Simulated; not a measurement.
# ZrO2, r2SCAN: a self-consistent calculation at fixed positions

Program: an electronic-structure code (development build), plane waves with its own PAW datasets. The cell is strained, with displaced atoms. It was generated, and needn't be a real material.

## Input

Lengths are in Å, energies in eV and positions fractional. Keys for the starting density, mixing and convergence are left out.

```yaml
crystal:
  lattice:
    - [-0.019061, 2.509398, 2.670331]
    - [2.292641, 0.063717, 2.587553]
    - [2.35022, 2.484199, 0.006138]
  atoms:
    - { symbol: Zr, position: [0.932699, 0.038199, 0.050724] }
    - { symbol: O, position: [0.177163, 0.300726, 0.270278] }
    - { symbol: O, position: [0.793116, 0.681326, 0.776166] }
kpoints:
  mp_grid: { grid: [6, 6, 6], shift: [0.5, 0.0, 0.5] }
magnetization:
  spin_polarized: false
scf:
  occupations: { method: gaussian, width: 0.1962 }
  lower_state_search: "off"
hamiltonian:
  pseudopotentials: { kind: paw }
  xc: r2scan
basis:
  ecutwfc: 500
```

## Result

- Free energy: -5335.9057 eV per cell, -1778.6352 eV per atom (its zero depends on the PAW datasets)
- Energy extrapolated to zero smearing: -5335.9057 eV per cell
- Valence electrons: 24
- k-points at the start of the run: 108
- Spin: not polarised

Electrons near each atom are the smooth valence density's integral over a sphere (radii in Å: Zr 1.40, O 0.95). The spheres may overlap, only waves up to 11 Å⁻¹ are summed, and the values aren't ionic charges.

| Atom | Electrons |
|---|---|
| Zr 1 | 10.79 |
| O 2 | 5.93 |
| O 3 | 5.99 |

Long-wave Fourier components of the smooth valence density, as its integral over the cell times exp(-iG·r), in electrons:

| h k l | d, Å | Re | Im |
|---|---|---|---|
| 1 0 0 | 2.890 | 8.33 | 2.61 |
| 1 1 1 | 2.864 | 5.47 | -0.74 |
| 0 0 1 | 2.860 | 5.49 | -1.79 |
| 0 1 0 | 2.770 | 2.05 | -1.44 |
| 1 1 0 | 2.624 | -3.40 | -0.35 |
| 1 0 1 | 2.464 | -2.80 | 0.88 |
| 0 1 1 | 2.330 | -3.44 | -1.64 |
| 2 1 1 | 1.829 | 7.59 | 1.24 |
| 1 0 -1 | 1.770 | 6.52 | 2.81 |
| 0 1 -1 | 1.765 | 6.94 | 1.16 |
| 1 2 1 | 1.716 | 6.54 | -0.49 |
| 1 1 2 | 1.707 | 6.78 | -1.66 |
| 1 -1 0 | 1.679 | 5.12 | 1.40 |
| 2 1 0 | 1.582 | 0.08 | 0.64 |

This state isn't known to be the ground state.
